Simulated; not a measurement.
# Sb4As2S4, r2SCAN: a self-consistent calculation at fixed positions

Program: an electronic-structure code (development build), plane waves with its own PAW datasets. The cell is a known structure type with other elements put in, at an estimated volume, with no exact symmetry. It was generated, and needn't be a real material.

## Input

Lengths are in Å, energies in eV and positions fractional. Keys for the starting density, mixing and convergence are left out.

```yaml
crystal:
  lattice:
    - [-0.05069888, 4.00709584, 0.09467175]
    - [5.50528657, -2.0723809, 0.02258619]
    - [-0.22038507, 1.73401352, -10.92332848]
  atoms:
    - { symbol: Sb, position: [0.836874, 0.740842, 0.813154] }
    - { symbol: Sb, position: [0.078959, 0.25018, 0.168729] }
    - { symbol: Sb, position: [0.819583, 0.213106, 0.575764] }
    - { symbol: Sb, position: [0.233168, 0.691764, 0.382979] }
    - { symbol: As, position: [0.295519, 0.747953, 0.986956] }
    - { symbol: As, position: [0.544314, 0.221742, 0.022797] }
    - { symbol: S, position: [0.218189, 0.203895, 0.792571] }
    - { symbol: S, position: [0.886058, 0.844728, 0.257978] }
    - { symbol: S, position: [0.600926, 0.801477, 0.610183] }
    - { symbol: S, position: [0.454088, 0.305488, 0.413924] }
kpoints:
  mp_grid: { grid: [5, 4, 2], shift: [0.5, 0.5, 0.0] }
magnetization:
  spin_polarized: false
scf:
  occupations: { method: fermi_dirac }
  lower_state_search: "off"
hamiltonian:
  pseudopotentials: { kind: paw }
  xc: r2scan
basis:
  ecutwfc: 500
```

## Result

- Free energy: -39347.9239 eV per cell, -3934.7924 eV per atom (its zero depends on the PAW datasets)
- Energy extrapolated to zero smearing: -39347.9022 eV per cell
- Valence electrons: 114
- k-points at the start of the run: 20
- Spin: not polarised

Electrons near each atom are the smooth valence density's integral over a sphere (radii in Å: Sb 1.40, As 1.40, S 1.32). The spheres may overlap, only waves up to 11 Å⁻¹ are summed, and the values aren't ionic charges.

| Atom | Electrons |
|---|---|
| Sb 1 | 12.96 |
| Sb 2 | 13.19 |
| Sb 3 | 12.99 |
| Sb 4 | 12.86 |
| As 5 | 13.90 |
| As 6 | 14.09 |
| S 7 | 5.17 |
| S 8 | 5.38 |
| S 9 | 5.40 |
| S 10 | 5.27 |

Long-wave Fourier components of the smooth valence density, as its integral over the cell times exp(-iG·r), in electrons:

| h k l | d, Å | Re | Im |
|---|---|---|---|
| 0 0 1 | 10.958 | 10.0 | -2.62 |
| 0 0 2 | 5.479 | 12.9 | 1.31 |
| 0 1 0 | 5.476 | 3.62 | -0.96 |
| 0 1 -1 | 4.962 | 11.4 | -3.47 |
| 0 1 1 | 4.838 | -5.51 | 3.73 |
| 0 1 -2 | 3.936 | 31.7 | 1.08 |
| 0 1 2 | 3.814 | -31.3 | -15.1 |
| 1 -1 0 | 3.759 | -10.4 | 4.65 |
| 1 -1 1 | 3.714 | 8.70 | -6.51 |
| 1 0 0 | 3.710 | 2.91 | -4.81 |
| 0 0 3 | 3.653 | 5.89 | -2.85 |
| 1 0 1 | 3.641 | -25.1 | -11.4 |
| 1 -1 -1 | 3.415 | -3.83 | -17.2 |
| 1 0 -1 | 3.398 | 10.4 | -6.50 |

This state isn't known to be the ground state.
